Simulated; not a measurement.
# S4TaInCd, a composed functional: a self-consistent calculation at fixed positions

Program: an electronic-structure code (development build), plane waves with its own PAW datasets. The cell is a known structure type with other elements put in, at an estimated volume. It was generated, and needn't be a real material.

## Input

Lengths are in Å, energies in eV and positions fractional. Keys for the starting density, mixing and convergence are left out.

```yaml
crystal:
  lattice:
    - [3.900024, 0.0, 0.0]
    - [-1.950012, 3.37752, 0.0]
    - [0.0, 0.0, 12.676323]
  atoms:
    - { symbol: S, position: [0.0, 0.0, 0.342] }
    - { symbol: S, position: [0.3333, 0.6667, 0.102] }
    - { symbol: Ta, position: [0.3333, 0.6667, 0.286] }
    - { symbol: In, position: [0.3333, 0.6667, 0.804] }
    - { symbol: Cd, position: [0.0, 0.0, 0.537] }
    - { symbol: S, position: [0.6667, 0.3333, 0.923] }
    - { symbol: S, position: [0.3333, 0.6667, 0.611] }
kpoints:
  mp_grid: { grid: [5, 5, 2], shift: [0.0, 0.0, 0.0] }
magnetization:
  spin_polarized: false
scf:
  occupations: { method: cold, width: 0.0731 }
  lower_state_search: "off"
hamiltonian:
  pseudopotentials: { kind: paw }
  xc: { exchange: { b88: 0.78, slater: 0.22 }, correlation: lyp }
basis:
  ecutwfc: 420
```

## Result

- Free energy: -27246.4938 eV per cell, -3892.3563 eV per atom (its zero depends on the PAW datasets)
- Energy extrapolated to zero smearing: -27246.4941 eV per cell
- Valence electrons: 70
- k-points at the start of the run: 18
- Spin: not polarised

Electrons near each atom are the smooth valence density's integral over a sphere (radii in Å: S 1.32, Ta 1.40, In 1.40, Cd 1.40). The spheres may overlap, only waves up to 11 Å⁻¹ are summed, and the values aren't ionic charges.

| Atom | Electrons |
|---|---|
| S 1 | 5.78 |
| S 2 | 5.16 |
| Ta 3 | 11.40 |
| In 4 | 11.41 |
| Cd 5 | 18.95 |
| S 6 | 5.09 |
| S 7 | 5.51 |

Long-wave Fourier components of the smooth valence density, as its integral over the cell times exp(-iG·r), in electrons:

| h k l | d, Å | Re | Im |
|---|---|---|---|
| 0 0 1 | 12.676 | -15.3 | 2.24 |
| 0 0 2 | 6.338 | 0.77 | 2.56 |
| 0 0 3 | 4.225 | -9.95 | 15.3 |
| 0 1 0 | 3.377 | 5.05 | 16.3 |
| 1 0 0 | 3.377 | 5.05 | -16.3 |
| 1 -1 0 | 3.377 | 5.04 | 16.3 |
| 1 0 1 | 3.264 | -17.9 | 0.95 |
| 1 0 -1 | 3.264 | -16.7 | 1.67 |
| 0 1 1 | 3.264 | -16.7 | -1.67 |
| 0 1 -1 | 3.264 | -17.9 | -0.95 |
| 1 -1 1 | 3.264 | -16.7 | -1.67 |
| 1 -1 -1 | 3.264 | -17.9 | -0.94 |
| 0 0 4 | 3.169 | 5.88 | -26.4 |
| 0 1 2 | 2.981 | 15.2 | -16.3 |

This state isn't known to be the ground state.
